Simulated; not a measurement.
# LuS2Na, r2SCAN: a self-consistent calculation at fixed positions

Program: an electronic-structure code (development build), plane waves with its own PAW datasets. The cell is strained, with displaced atoms. It was generated, and needn't be a real material.

## Input

Lengths are in Å, energies in eV and positions fractional. Keys for the starting density, mixing and convergence are left out.

```yaml
crystal:
  lattice:
    - [1.870056, 3.256609, 0.065432]
    - [-1.859391, 3.250451, 0.032763]
    - [0.051647, -2.073219, 6.475097]
  atoms:
    - { symbol: Lu, position: [0.979667, 0.954812, 0.973961] }
    - { symbol: S, position: [0.215442, 0.246812, 0.761986] }
    - { symbol: S, position: [0.807167, 0.751522, 0.214535] }
    - { symbol: Na, position: [0.418153, 0.522589, 0.523481] }
kpoints:
  mp_grid: { grid: [6, 6, 3], shift: [0.0, 0.5, 0.0] }
magnetization:
  spin_polarized: false
scf:
  occupations: { method: gaussian, width: 0.2419 }
  lower_state_search: "off"
hamiltonian:
  pseudopotentials: { kind: paw }
  xc: r2scan
basis:
  ecutwfc: 500
```

## Result

- Free energy: -18051.2418 eV per cell, -4512.8105 eV per atom (its zero depends on the PAW datasets)
- Energy extrapolated to zero smearing: -18051.2418 eV per cell
- Valence electrons: 46
- k-points at the start of the run: 54
- Spin: not polarised

Electrons near each atom are the smooth valence density's integral over a sphere (radii in Å: Lu 1.40, S 1.32, Na 1.40). The spheres may overlap, only waves up to 11 Å⁻¹ are summed, and the values aren't ionic charges.

| Atom | Electrons |
|---|---|
| Lu 1 | 23.15 |
| S 2 | 5.62 |
| S 3 | 5.54 |
| Na 4 | 8.41 |

Long-wave Fourier components of the smooth valence density, as its integral over the cell times exp(-iG·r), in electrons:

| h k l | d, Å | Re | Im |
|---|---|---|---|
| 0 0 1 | 6.505 | 15.7 | 4.94 |
| 0 0 2 | 3.252 | 17.7 | 2.91 |
| 1 0 0 | 3.211 | 13.5 | -1.23 |
| 1 1 -1 | 3.193 | 8.67 | 1.38 |
| 0 1 0 | 3.188 | 10.4 | 5.95 |
| 1 1 0 | 3.114 | 16.8 | 9.90 |
| 0 1 -1 | 3.067 | 18.5 | 2.54 |
| 1 0 -1 | 3.047 | 17.7 | 4.26 |
| 1 0 1 | 2.736 | 26.2 | 7.00 |
| 0 1 1 | 2.694 | 25.0 | 5.50 |
| 1 1 -2 | 2.670 | 24.2 | 4.50 |
| 1 1 1 | 2.536 | 7.48 | 7.06 |
| 0 1 -2 | 2.489 | 8.02 | -1.39 |
| 1 0 -2 | 2.457 | 8.67 | -6.94 |

This state isn't known to be the ground state.
